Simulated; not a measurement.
# Os4As2O6Br4, a composed functional: a self-consistent calculation at fixed positions

Program: an electronic-structure code (development build), plane waves with its own PAW datasets. The cell is a known structure type with other elements put in, at an estimated volume. It was generated, and needn't be a real material.

## Input

Lengths are in Å, energies in eV and positions fractional. Keys for the starting density, mixing and convergence are left out.

```yaml
crystal:
  lattice:
    - [6.088811, 0.0, 0.0]
    - [0.0, 5.248156, 0.0]
    - [-0.106302, 0.0, 8.826715]
  atoms:
    - { symbol: Os, position: [0.28878, 0.25, 0.44178] }
    - { symbol: Os, position: [0.71122, 0.75, 0.55822] }
    - { symbol: Os, position: [0.52952, 0.25, 0.8391] }
    - { symbol: Os, position: [0.47048, 0.75, 0.1609] }
    - { symbol: As, position: [0.7734, 0.25, 0.3127] }
    - { symbol: As, position: [0.2266, 0.75, 0.6873] }
    - { symbol: O, position: [0.7415, 0.25, 0.121] }
    - { symbol: O, position: [0.2585, 0.75, 0.879] }
    - { symbol: O, position: [0.5955, 0.0144, 0.3519] }
    - { symbol: O, position: [0.4045, 0.5144, 0.6481] }
    - { symbol: O, position: [0.4045, 0.9856, 0.6481] }
    - { symbol: O, position: [0.5955, 0.4856, 0.3519] }
    - { symbol: Br, position: [0.2403, 0.25, 0.0987] }
    - { symbol: Br, position: [0.7597, 0.75, 0.9013] }
    - { symbol: Br, position: [0.8862, 0.25, 0.6587] }
    - { symbol: Br, position: [0.1138, 0.75, 0.3413] }
kpoints:
  mp_grid: { grid: [3, 4, 2], shift: [0.0, 0.0, 0.5] }
magnetization:
  spin_polarized: false
scf:
  occupations: { method: fermi_dirac }
  lower_state_search: "off"
hamiltonian:
  pseudopotentials: { kind: paw }
  xc:
    exchange: { pbe: { weight: 1.0, kappa: 0.543, mu: 0.1364 } }
    correlation: pbe
basis:
  ecutwfc: 420
```

## Result

- Free energy: -68902.2582 eV per cell, -4306.3911 eV per atom (its zero depends on the PAW datasets)
- Energy extrapolated to zero smearing: -68901.8613 eV per cell
- Valence electrons: 158
- k-points at the start of the run: 9
- Spin: not polarised

Electrons near each atom are the smooth valence density's integral over a sphere (radii in Å: Os 1.40, As 1.40, O 0.95, Br 1.40). The spheres may overlap, only waves up to 11 Å⁻¹ are summed, and the values aren't ionic charges.

| Atom | Electrons |
|---|---|
| Os 1 | 14.23 |
| Os 2 | 14.23 |
| Os 3 | 14.18 |
| Os 4 | 14.18 |
| As 5 | 16.14 |
| As 6 | 16.14 |
| O 7 | 5.63 |
| O 8 | 5.63 |
| O 9 | 5.71 |
| O 10 | 5.71 |
| O 11 | 5.71 |
| O 12 | 5.71 |
| Br 13 | 5.88 |
| Br 14 | 5.88 |
| Br 15 | 5.97 |
| Br 16 | 5.97 |

Long-wave Fourier components of the smooth valence density, as its integral over the cell times exp(-iG·r), in electrons:

| h k l | d, Å | Re | Im |
|---|---|---|---|
| 0 0 1 | 8.827 | -24.6 | 0.00 |
| 1 0 0 | 6.088 | -39.2 | 0.00 |
| 1 0 -1 | 5.040 | -18.4 | 0.00 |
| 1 0 1 | 4.984 | 13.6 | 0.00 |
| 0 1 1 | 4.511 | -17.0 | 0.00 |
| 0 1 -1 | 4.511 | 17.0 | 0.00 |
| 0 0 2 | 4.413 | -15.6 | 0.00 |
| 1 1 0 | 3.975 | 13.4 | 0.00 |
| 1 -1 0 | 3.975 | -13.4 | 0.00 |
| 1 1 -1 | 3.635 | 23.7 | 0.00 |
| 1 -1 -1 | 3.635 | -23.7 | 0.00 |
| 1 1 1 | 3.614 | -2.12 | 0.00 |
| 1 -1 1 | 3.614 | 2.12 | 0.00 |
| 1 0 -2 | 3.594 | 13.8 | 0.00 |

This state isn't known to be the ground state.
